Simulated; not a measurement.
# Yb4Sn8Ni4, PBE: a self-consistent calculation at fixed positions

Program: an electronic-structure code (development build), plane waves with its own PAW datasets. The cell is a known structure type with other elements put in, then strained and with its atoms displaced. It was generated, and needn't be a real material.

## Input

Lengths are in Å, energies in eV and positions fractional. Keys for the starting density, mixing and convergence are left out.

```yaml
crystal:
  lattice:
    - [-0.03936, 9.067299, -0.139536]
    - [4.437593, -0.019118, 0.000131]
    - [2.198865, 4.654484, -8.577029]
  atoms:
    - { symbol: Yb, position: [0.30143, 0.285259, 0.397792] }
    - { symbol: Yb, position: [0.703832, 0.683905, 0.604952] }
    - { symbol: Yb, position: [0.747168, 0.485861, 0.999447] }
    - { symbol: Yb, position: [0.249049, 0.507048, 0.995675] }
    - { symbol: Sn, position: [0.638652, 0.290414, 0.405739] }
    - { symbol: Sn, position: [0.939655, 0.316908, 0.402723] }
    - { symbol: Sn, position: [0.356704, 0.681105, 0.616339] }
    - { symbol: Sn, position: [0.041541, 0.699389, 0.608808] }
    - { symbol: Sn, position: [0.093902, 0.100206, 0.839785] }
    - { symbol: Sn, position: [0.922838, 0.925326, 0.15183] }
    - { symbol: Sn, position: [0.423116, 0.898328, 0.162614] }
    - { symbol: Sn, position: [0.572991, 0.070926, 0.850461] }
    - { symbol: Ni, position: [0.393544, 0.156968, 0.676634] }
    - { symbol: Ni, position: [0.889781, 0.109624, 0.704933] }
    - { symbol: Ni, position: [0.621653, 0.851517, 0.262717] }
    - { symbol: Ni, position: [0.099095, 0.867281, 0.305614] }
kpoints:
  mp_grid: { grid: [3, 4, 2], shift: [0.5, 0.5, 0.5] }
magnetization:
  spin_polarized: false
scf:
  occupations: { method: fermi_dirac }
  lower_state_search: "off"
hamiltonian:
  pseudopotentials: { kind: paw }
  xc: pbe
basis:
  ecutwfc: 420
```

## Result

- Free energy: -126738.4889 eV per cell, -7921.1556 eV per atom (its zero depends on the PAW datasets)
- Energy extrapolated to zero smearing: -126738.2246 eV per cell
- Valence electrons: 280
- k-points at the start of the run: 12
- Spin: not polarised

Electrons near each atom are the smooth valence density's integral over a sphere (radii in Å: Yb 1.40, Sn 1.40, Ni 1.38). The spheres may overlap, only waves up to 11 Å⁻¹ are summed, and the values aren't ionic charges.

| Atom | Electrons |
|---|---|
| Yb 1 | 22.11 |
| Yb 2 | 22.15 |
| Yb 3 | 21.95 |
| Yb 4 | 21.94 |
| Sn 5 | 12.48 |
| Sn 6 | 12.48 |
| Sn 7 | 12.52 |
| Sn 8 | 12.45 |
| Sn 9 | 12.43 |
| Sn 10 | 12.41 |
| Sn 11 | 12.54 |
| Sn 12 | 12.45 |
| Ni 13 | 18.08 |
| Ni 14 | 17.75 |
| Ni 15 | 17.78 |
| Ni 16 | 17.68 |

Long-wave Fourier components of the smooth valence density, as its integral over the cell times exp(-iG·r), in electrons:

| h k l | d, Å | Re | Im |
|---|---|---|---|
| 0 0 1 | 8.504 | -22.8 | 1.55 |
| 1 0 1 | 8.103 | -3.83 | 2.79 |
| 1 0 0 | 7.899 | -5.37 | 2.19 |
| 1 0 2 | 4.874 | 15.9 | 5.03 |
| 1 0 -1 | 4.742 | 7.90 | 1.59 |
| 2 0 1 | 4.532 | -35.5 | -9.50 |
| 0 1 1 | 4.294 | 7.27 | 1.60 |
| 0 1 0 | 4.294 | 10.7 | -0.82 |
| 0 0 2 | 4.252 | -6.05 | -8.17 |
| 2 0 2 | 4.051 | -10.1 | -0.72 |
| 1 -1 0 | 3.999 | 20.2 | -2.93 |
| 1 1 1 | 3.972 | 12.1 | -1.10 |
| 2 0 0 | 3.950 | -23.5 | 1.35 |
| 1 -1 1 | 3.638 | -15.9 | 13.7 |

This state isn't known to be the ground state.
